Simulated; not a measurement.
# Si4Pd2Te8, a composed functional: a self-consistent calculation at fixed positions

Program: an electronic-structure code (development build), plane waves with its own PAW datasets. The cell is a known structure type with other elements put in, at an estimated volume. It was generated, and needn't be a real material.

## Input

Lengths are in Å, energies in eV and positions fractional. Keys for the starting density, mixing and convergence are left out.

```yaml
crystal:
  lattice:
    - [0.0, 5.729245, 5.729245]
    - [5.729245, 0.0, 5.729245]
    - [5.729245, 5.729245, 0.0]
  atoms:
    - { symbol: Si, position: [0.5, 0.5, 0.5] }
    - { symbol: Si, position: [0.0, 0.5, 0.5] }
    - { symbol: Si, position: [0.5, 0.5, 0.0] }
    - { symbol: Si, position: [0.5, 0.0, 0.5] }
    - { symbol: Pd, position: [0.875, 0.875, 0.875] }
    - { symbol: Pd, position: [0.125, 0.125, 0.125] }
    - { symbol: Te, position: [0.25, 0.25, 0.25] }
    - { symbol: Te, position: [0.25, 0.75, 0.75] }
    - { symbol: Te, position: [0.25, 0.25, 0.75] }
    - { symbol: Te, position: [0.75, 0.25, 0.75] }
    - { symbol: Te, position: [0.75, 0.25, 0.25] }
    - { symbol: Te, position: [0.75, 0.75, 0.75] }
    - { symbol: Te, position: [0.25, 0.75, 0.25] }
    - { symbol: Te, position: [0.75, 0.75, 0.25] }
kpoints:
  mp_grid: { grid: [3, 3, 3], shift: [0.0, 0.0, 0.0] }
magnetization:
  spin_polarized: false
scf:
  occupations: { method: fermi_dirac }
  lower_state_search: "off"
hamiltonian:
  pseudopotentials: { kind: paw }
  xc: { exchange: rpbe, correlation: pbe }
basis:
  ecutwfc: 420
```

## Result

- Free energy: -72425.8499 eV per cell, -5173.2750 eV per atom (its zero depends on the PAW datasets)
- Energy extrapolated to zero smearing: -72425.7167 eV per cell
- Valence electrons: 180
- k-points at the start of the run: 4
- Spin: not polarised

Electrons near each atom are the smooth valence density's integral over a sphere (radii in Å: Si 1.40, Pd 1.40, Te 1.40). The spheres may overlap, only waves up to 11 Å⁻¹ are summed, and the values aren't ionic charges.

| Atom | Electrons |
|---|---|
| Si 1 | 2.98 |
| Si 2 | 2.98 |
| Si 3 | 2.98 |
| Si 4 | 2.98 |
| Pd 5 | 17.65 |
| Pd 6 | 17.65 |
| Te 7 | 14.12 |
| Te 8 | 14.12 |
| Te 9 | 14.12 |
| Te 10 | 14.12 |
| Te 11 | 14.12 |
| Te 12 | 14.12 |
| Te 13 | 14.12 |
| Te 14 | 14.12 |

Long-wave Fourier components of the smooth valence density, as its integral over the cell times exp(-iG·r), in electrons:

| h k l | d, Å | Re | Im |
|---|---|---|---|
| 0 0 1 | 6.616 | 17.0 | 0.00 |
| 0 1 0 | 6.616 | 17.0 | 0.00 |
| 1 0 0 | 6.616 | 17.0 | 0.00 |
| 1 1 1 | 6.616 | -17.0 | 0.00 |
| 0 1 -1 | 4.051 | 28.0 | 0.00 |
| 1 0 -1 | 4.051 | 28.0 | 0.00 |
| 1 1 2 | 4.051 | -28.0 | 0.00 |
| 1 2 1 | 4.051 | -28.0 | 0.00 |
| 1 -1 0 | 4.051 | 28.0 | 0.00 |
| 2 1 1 | 4.051 | -28.0 | 0.00 |
| 0 2 1 | 3.455 | -21.0 | 0.00 |
| 1 1 -1 | 3.455 | 21.0 | 0.00 |
| 1 2 0 | 3.455 | -21.0 | 0.00 |
| 2 0 1 | 3.455 | -21.0 | 0.00 |

This state isn't known to be the ground state.
